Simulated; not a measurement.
# Ho2C4, PBE: a self-consistent calculation at fixed positions

Program: an electronic-structure code (development build), plane waves with its own PAW datasets. The cell is strained, with displaced atoms. It was generated, and needn't be a real material.

## Input

Lengths are in Å, energies in eV and positions fractional. Keys for the starting density, mixing and convergence are left out.

```yaml
crystal:
  lattice:
    - [-1.819276, 5.286161, 3.054567]
    - [3.618174, 0.014182, -0.037281]
    - [1.847641, 1.769808, -3.051544]
  atoms:
    - { symbol: Ho, position: [0.994651, 0.975744, 0.00602] }
    - { symbol: Ho, position: [0.501451, 0.002688, 0.501334] }
    - { symbol: C, position: [0.203015, 0.400954, 0.401759] }
    - { symbol: C, position: [0.696837, 0.380879, 0.901007] }
    - { symbol: C, position: [0.30395, 0.60335, 0.097108] }
    - { symbol: C, position: [0.802597, 0.603607, 0.592362] }
kpoints:
  mp_grid: { grid: [3, 6, 5], shift: [0.5, 0.5, 0.0] }
magnetization:
  spin_polarized: false
scf:
  occupations: { method: fermi_dirac }
  lower_state_search: "off"
hamiltonian:
  pseudopotentials: { kind: paw }
  xc: pbe
basis:
  ecutwfc: 420
```

## Result

- Free energy: -23638.2743 eV per cell, -3939.7124 eV per atom (its zero depends on the PAW datasets)
- Energy extrapolated to zero smearing: -23637.6615 eV per cell
- Valence electrons: 58
- k-points at the start of the run: 45
- Spin: not polarised

Electrons near each atom are the smooth valence density's integral over a sphere (radii in Å: Ho 1.40, C 1.06). The spheres may overlap, only waves up to 11 Å⁻¹ are summed, and the values aren't ionic charges.

| Atom | Electrons |
|---|---|
| Ho 1 | 19.07 |
| Ho 2 | 19.08 |
| C 3 | 4.41 |
| C 4 | 4.36 |
| C 5 | 4.41 |
| C 6 | 4.37 |

Long-wave Fourier components of the smooth valence density, as the integral over the cell of the density times exp(-iG·r), in electrons:

| h k l | d, Å | Re | Im |
|---|---|---|---|
| 1 0 0 | 6.102 | -0.17 | 0.76 |
| 0 0 1 | 3.507 | -0.07 | -0.50 |
| 1 -1 -1 | 3.136 | 19.8 | -0.58 |
| 0 1 1 | 3.135 | 0.30 | 1.90 |
| 1 -1 0 | 3.088 | -0.28 | -1.66 |
| 0 1 0 | 3.079 | 19.8 | 1.74 |
| 2 0 0 | 3.051 | 19.7 | 0.83 |
| 1 0 1 | 3.048 | 19.7 | -0.32 |
| 1 0 -1 | 3.033 | 29.6 | 0.91 |
| 2 -1 -1 | 2.537 | -0.09 | -0.71 |
| 1 1 1 | 2.536 | 31.7 | 1.51 |
| 2 -1 0 | 2.516 | 31.5 | -1.32 |
| 1 1 0 | 2.502 | -0.02 | 2.77 |
| 2 0 1 | 2.308 | 0.21 | 0.61 |

This state isn't known to be the ground state. Spin polarisation was switched off, and a magnetic state may lie much lower.
